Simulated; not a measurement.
# Al2VSe4, r2SCAN with spin-orbit coupling: a self-consistent calculation at fixed positions

Program: an electronic-structure code (development build), plane waves with its own PAW datasets. The cell is a known structure type with other elements put in, at an estimated volume. It was generated, and needn't be a real material.

## Input

Lengths are in Å, energies in eV and positions fractional. Keys for the starting density, mixing and convergence are left out.

```yaml
crystal:
  lattice:
    - [0.0, 5.50822, 0.0]
    - [5.50822, 0.0, 0.0]
    - [2.75411, 2.75411, -5.18205]
  atoms:
    - { symbol: Al, position: [0.75, 0.25, 0.5] }
    - { symbol: V, position: [0.0, 0.0, 0.0], spin: 2, spin_axis: [-0.1058, -0.45258, 0.88543] }
    - { symbol: Se, position: [0.403, 0.413, 0.724] }
    - { symbol: Se, position: [0.587, 0.127, 0.276] }
    - { symbol: Se, position: [0.873, 0.863, 0.724] }
    - { symbol: Se, position: [0.137, 0.597, 0.276] }
    - { symbol: Al, position: [0.5, 0.5, 0.0] }
kpoints:
  mp_grid: { grid: [4, 4, 4], shift: [0.0, 0.0, 0.0] }
magnetization:
  noncollinear: true
  spin_orbit: true
scf:
  occupations: { method: fermi_dirac }
hamiltonian:
  pseudopotentials: { kind: paw_fr }
  xc: r2scan
basis:
  ecutwfc: 500
```

## Result

- Free energy: -25901.6802 eV per cell, -3700.2400 eV per atom (its zero depends on the PAW datasets)
- Energy extrapolated to zero smearing: -25901.6689 eV per cell
- Valence electrons: 83
- k-points at the start of the run: 64
- Spin: spinor wavefunctions
- Total spin moment of the cell: about (-0.3, -1.4, 2.7) μB

Electrons near each atom are the smooth valence density's integral over a sphere (radii in Å: Al 1.40, V 1.40, Se 1.40). The spheres may overlap, only waves up to 11 Å⁻¹ are summed, and the values aren't ionic charges. The spin moments are the program's own, under a smooth weight round each atom that overlaps its neighbours', so an atom can show some of a neighbour's spin and they needn't add up to the total.

| Atom | Electrons | Spin moment (x, y, z), μB |
|---|---|---|
| Al 1 | 2.57 | 0.00, -0.01, 0.02 |
| V 2 | 11.92 | -0.24, -1.04, 2.04 |
| Se 3 | 15.34 | 0.00, -0.01, 0.01 |
| Se 4 | 15.33 | 0.00, 0.00, 0.01 |
| Se 5 | 15.34 | 0.00, -0.01, 0.01 |
| Se 6 | 15.33 | 0.00, 0.00, 0.01 |
| Al 7 | 2.58 | 0.00, -0.01, 0.02 |

Long-wave Fourier components of the smooth valence density, as its integral over the cell times exp(-iG·r), in electrons:

| h k l | d, Å | Re | Im |
|---|---|---|---|
| 0 0 1 | 5.182 | 1.81 | -0.06 |
| 0 1 0 | 4.864 | 4.68 | -0.15 |
| 0 1 1 | 4.864 | 4.68 | 0.16 |
| 1 0 0 | 4.864 | 4.68 | 0.21 |
| 1 0 1 | 4.864 | 4.69 | -0.21 |
| 1 1 1 | 3.895 | 10.3 | 0.00 |
| 1 -1 0 | 3.895 | 10.4 | 0.00 |
| 1 1 0 | 3.114 | 9.49 | 43.7 |
| 1 1 2 | 3.114 | 9.50 | -43.7 |
| 1 -1 1 | 3.114 | 9.56 | 43.6 |
| 1 -1 -1 | 3.114 | 9.56 | -43.6 |
| 0 1 2 | 2.927 | 12.5 | -1.05 |
| 0 1 -1 | 2.927 | 12.5 | 1.05 |
| 1 0 2 | 2.927 | 12.5 | 0.93 |

This state isn't known to be the ground state.
